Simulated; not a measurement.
# Sn2H8, a composed functional: a self-consistent calculation at fixed positions

Program: an electronic-structure code (development build), plane waves with its own PAW datasets. The cell is strained, with displaced atoms. It was generated, and needn't be a real material.

## Input

Lengths are in Å, energies in eV and positions fractional. Keys for the starting density, mixing and convergence are left out.

```yaml
crystal:
  lattice:
    - [-0.024025, 4.623986, 0.016995]
    - [4.553639, -2.335435, 0.004022]
    - [-0.190359, 2.284259, -7.877147]
  atoms:
    - { symbol: Sn, position: [0.918843, 0.751734, 0.744309] }
    - { symbol: Sn, position: [0.080908, 0.260327, 0.256694] }
    - { symbol: H, position: [0.971725, 0.413922, 0.805111] }
    - { symbol: H, position: [0.362794, 0.056547, 0.695268] }
    - { symbol: H, position: [0.018294, 0.579581, 0.198208] }
    - { symbol: H, position: [0.695788, 0.929566, 0.269418] }
    - { symbol: H, position: [0.725933, 0.635345, 0.576153] }
    - { symbol: H, position: [0.721897, 0.855997, 0.931936] }
    - { symbol: H, position: [0.255746, 0.327775, 0.405349] }
    - { symbol: H, position: [0.350231, 0.158038, 0.06849] }
kpoints:
  mp_grid: { grid: [3, 2, 1], shift: [0, 0, 0] }
magnetization:
  spin_polarized: false
scf:
  occupations: { method: fermi_dirac }
hamiltonian:
  pseudopotentials: { kind: paw }
  xc:
    exchange: hjs_pbesol
    correlation: pbesol
    exx: { coeff: 0.236, omega: 0.197 }
basis:
  ecutwfc: 420
```

## Result

The hybrid ran on the mesh above. Its free energy and density were then corrected to a 5×4×3 mesh, by adding the change that a PBEsol run showed between the two meshes.

- Free energy: -12067.4622 eV per cell, -1206.7462 eV per atom (its zero depends on the PAW datasets)
- Valence electrons: 36
- k-points at the start of the run: 4
- Spin: not polarised

Electrons near each atom are the smooth valence density's integral over a sphere (radii in Å: Sn 1.40, H 0.66). The spheres may overlap, only waves up to 11 Å⁻¹ are summed, and the values aren't ionic charges.

| Atom | Electrons |
|---|---|
| Sn 1 | 12.36 |
| Sn 2 | 12.48 |
| H 3 | 0.55 |
| H 4 | 0.58 |
| H 5 | 0.56 |
| H 6 | 0.61 |
| H 7 | 0.63 |
| H 8 | 0.64 |
| H 9 | 0.72 |
| H 10 | 0.59 |

Long-wave Fourier components of the smooth valence density, as its integral over the cell times exp(-iG·r), in electrons:

| h k l | d, Å | Re | Im |
|---|---|---|---|
| 0 0 1 | 7.885 | -0.63 | -0.14 |
| 0 1 0 | 4.540 | -0.45 | -0.13 |
| 1 -1 1 | 4.007 | 17.2 | 0.33 |
| 1 -1 0 | 3.998 | 9.70 | 0.13 |
| 1 0 0 | 3.988 | 17.4 | 0.28 |
| 0 1 -1 | 3.978 | 20.5 | -0.63 |
| 1 0 1 | 3.953 | -10.2 | 0.12 |
| 0 0 2 | 3.942 | -20.5 | -0.10 |
| 0 1 1 | 3.892 | -18.7 | 0.78 |
| 1 0 -1 | 3.263 | 8.41 | 0.37 |
| 1 -1 2 | 3.259 | -9.39 | -0.22 |
| 1 -1 -1 | 3.244 | -17.1 | -0.25 |
| 1 0 2 | 3.206 | -15.7 | 0.58 |
| 0 1 -2 | 3.015 | -1.15 | 0.17 |

This state isn't known to be the ground state.
